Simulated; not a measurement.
# Cu2SrS2, r2SCAN: a self-consistent calculation at fixed positions

Program: an electronic-structure code (development build), plane waves with its own PAW datasets. The cell is a known structure type with other elements put in, at an estimated volume. It was generated, and needn't be a real material.

## Input

Lengths are in Å, energies in eV and positions fractional. Keys for the starting density, mixing and convergence are left out.

```yaml
crystal:
  lattice:
    - [1.99820146, 3.46098613, 0.0]
    - [-1.99820146, 3.46098613, 0.0]
    - [0.0, 0.0, 6.6163798]
  atoms:
    - { symbol: Cu, position: [0.3333, 0.3334, 0.37649] }
    - { symbol: Cu, position: [0.6667, 0.6666, 0.62351] }
    - { symbol: Sr, position: [0.0, 0.0, 0.0] }
    - { symbol: S, position: [0.3333, 0.3334, 0.7463] }
    - { symbol: S, position: [0.6667, 0.6666, 0.2537] }
kpoints:
  mp_grid: { grid: [5, 5, 3], shift: [0.0, 0.0, 0.0] }
magnetization:
  spin_polarized: false
scf:
  occupations: { method: fermi_dirac }
  lower_state_search: "off"
hamiltonian:
  pseudopotentials: { kind: paw }
  xc: r2scan
basis:
  ecutwfc: 500
```

## Result

- Free energy: -18634.4526 eV per cell, -3726.8905 eV per atom (its zero depends on the PAW datasets)
- Energy extrapolated to zero smearing: -18634.4526 eV per cell
- Valence electrons: 60
- k-points at the start of the run: 24
- Spin: not polarised

Electrons near each atom are the smooth valence density's integral over a sphere (radii in Å: Cu 1.40, Sr 1.40, S 1.32). The spheres may overlap, only waves up to 11 Å⁻¹ are summed, and the values aren't ionic charges.

| Atom | Electrons |
|---|---|
| Cu 1 | 18.47 |
| Cu 2 | 18.47 |
| Sr 3 | 8.14 |
| S 4 | 5.52 |
| S 5 | 5.52 |

Long-wave Fourier components of the smooth valence density, as its integral over the cell times exp(-iG·r), in electrons:

| h k l | d, Å | Re | Im |
|---|---|---|---|
| 0 0 1 | 6.616 | -17.5 | 0.00 |
| 0 1 0 | 3.461 | -13.3 | 0.00 |
| 1 0 0 | 3.461 | -13.3 | 0.00 |
| 1 1 0 | 3.461 | -13.3 | 0.00 |
| 0 0 2 | 3.308 | -0.48 | 0.00 |
| 0 1 1 | 3.067 | 2.20 | 0.00 |
| 0 1 -1 | 3.067 | 28.4 | 0.00 |
| 1 0 1 | 3.067 | 2.19 | 0.00 |
| 1 0 -1 | 3.067 | 28.4 | 0.00 |
| 1 1 1 | 3.067 | 28.4 | 0.00 |
| 1 1 -1 | 3.067 | 2.19 | 0.00 |
| 0 1 2 | 2.391 | 27.2 | 0.00 |
| 0 1 -2 | 2.391 | -17.7 | 0.00 |
| 1 0 2 | 2.391 | 27.2 | 0.00 |

This state isn't known to be the ground state.
